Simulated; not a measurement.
# Cs3O8Na2As2, r2SCAN: a self-consistent calculation at fixed positions

Program: an electronic-structure code (development build), plane waves with its own PAW datasets. The cell is a crystal's, with a point defect. It was generated, and needn't be a real material.

## Input

Lengths are in Å, energies in eV and positions fractional. Keys for the starting density, mixing and convergence are left out.

```yaml
crystal:
  lattice:
    - [8.412532, 0.036779, 0.168636]
    - [0.027366, 6.285192, 0.016221]
    - [-0.089376, 0.015015, 6.147178]
  atoms:
    - { symbol: Cs, position: [0.5014, 0.748499, 0.293997] }
    - { symbol: Cs, position: [0.498066, 0.25051, 0.700949] }
    - { symbol: O, position: [0.167594, 0.748349, 0.036268] }
    - { symbol: O, position: [0.834597, 0.254297, 0.959437] }
    - { symbol: Cs, position: [0.188284, 0.246162, 0.167513] }
    - { symbol: Na, position: [0.018771, 0.755358, 0.360892] }
    - { symbol: Na, position: [0.982449, 0.249392, 0.641936] }
    - { symbol: O, position: [0.17188, 0.528589, 0.64028] }
    - { symbol: O, position: [0.832955, 0.031229, 0.356268] }
    - { symbol: O, position: [0.830772, 0.467159, 0.362158] }
    - { symbol: O, position: [0.170695, 0.973603, 0.639826] }
    - { symbol: O, position: [0.444856, 0.744884, 0.802034] }
    - { symbol: O, position: [0.558253, 0.251723, 0.202629] }
    - { symbol: As, position: [0.237764, 0.749253, 0.785647] }
    - { symbol: As, position: [0.760126, 0.244004, 0.221261] }
kpoints:
  mp_grid: { grid: [2, 3, 3], shift: [0.5, 0.0, 0.5] }
magnetization:
  spin_polarized: false
scf:
  occupations: { method: fermi_dirac }
  lower_state_search: "off"
hamiltonian:
  pseudopotentials: { kind: paw }
  xc: r2scan
total_charge: -1
basis:
  ecutwfc: 500
```

## Result

- Free energy: -34314.1899 eV per cell, -2287.6127 eV per atom (its zero depends on the PAW datasets)
- Energy extrapolated to zero smearing: -34314.1899 eV per cell
- Valence electrons: 124
- k-points at the start of the run: 9
- Spin: not polarised

Electrons near each atom are the smooth valence density's integral over a sphere (radii in Å: Cs 1.40, O 0.95, Na 1.40, As 1.40). The spheres may overlap, only waves up to 11 Å⁻¹ are summed, and the values aren't ionic charges.

| Atom | Electrons |
|---|---|
| Cs 1 | 6.70 |
| Cs 2 | 6.71 |
| O 3 | 5.83 |
| O 4 | 5.74 |
| Cs 5 | 6.70 |
| Na 6 | 8.30 |
| Na 7 | 8.33 |
| O 8 | 5.72 |
| O 9 | 5.78 |
| O 10 | 5.71 |
| O 11 | 5.72 |
| O 12 | 5.71 |
| O 13 | 5.77 |
| As 14 | 16.45 |
| As 15 | 16.52 |

Long-wave Fourier components of the smooth valence density, as its integral over the cell times exp(-iG·r), in electrons:

| h k l | d, Å | Re | Im |
|---|---|---|---|
| 1 0 0 | 8.414 | 12.8 | -7.00 |
| 0 1 0 | 6.285 | 0.33 | -7.00 |
| 0 0 1 | 6.148 | -5.46 | -5.70 |
| 1 1 0 | 5.056 | 39.0 | -2.09 |
| 1 -1 0 | 5.014 | -37.6 | 2.62 |
| 1 0 1 | 4.977 | 25.1 | -4.70 |
| 1 0 -1 | 4.951 | -44.4 | -1.37 |
| 0 1 1 | 4.406 | -17.0 | -2.62 |
| 0 1 -1 | 4.384 | 16.6 | -0.62 |
| 2 0 0 | 4.207 | -10.6 | -3.51 |
| 1 1 1 | 3.919 | 17.9 | 2.12 |
| 1 1 -1 | 3.891 | 0.02 | -3.98 |
| 1 -1 -1 | 3.887 | -0.95 | 4.76 |
| 1 -1 1 | 3.884 | -17.8 | -2.29 |

This state isn't known to be the ground state.
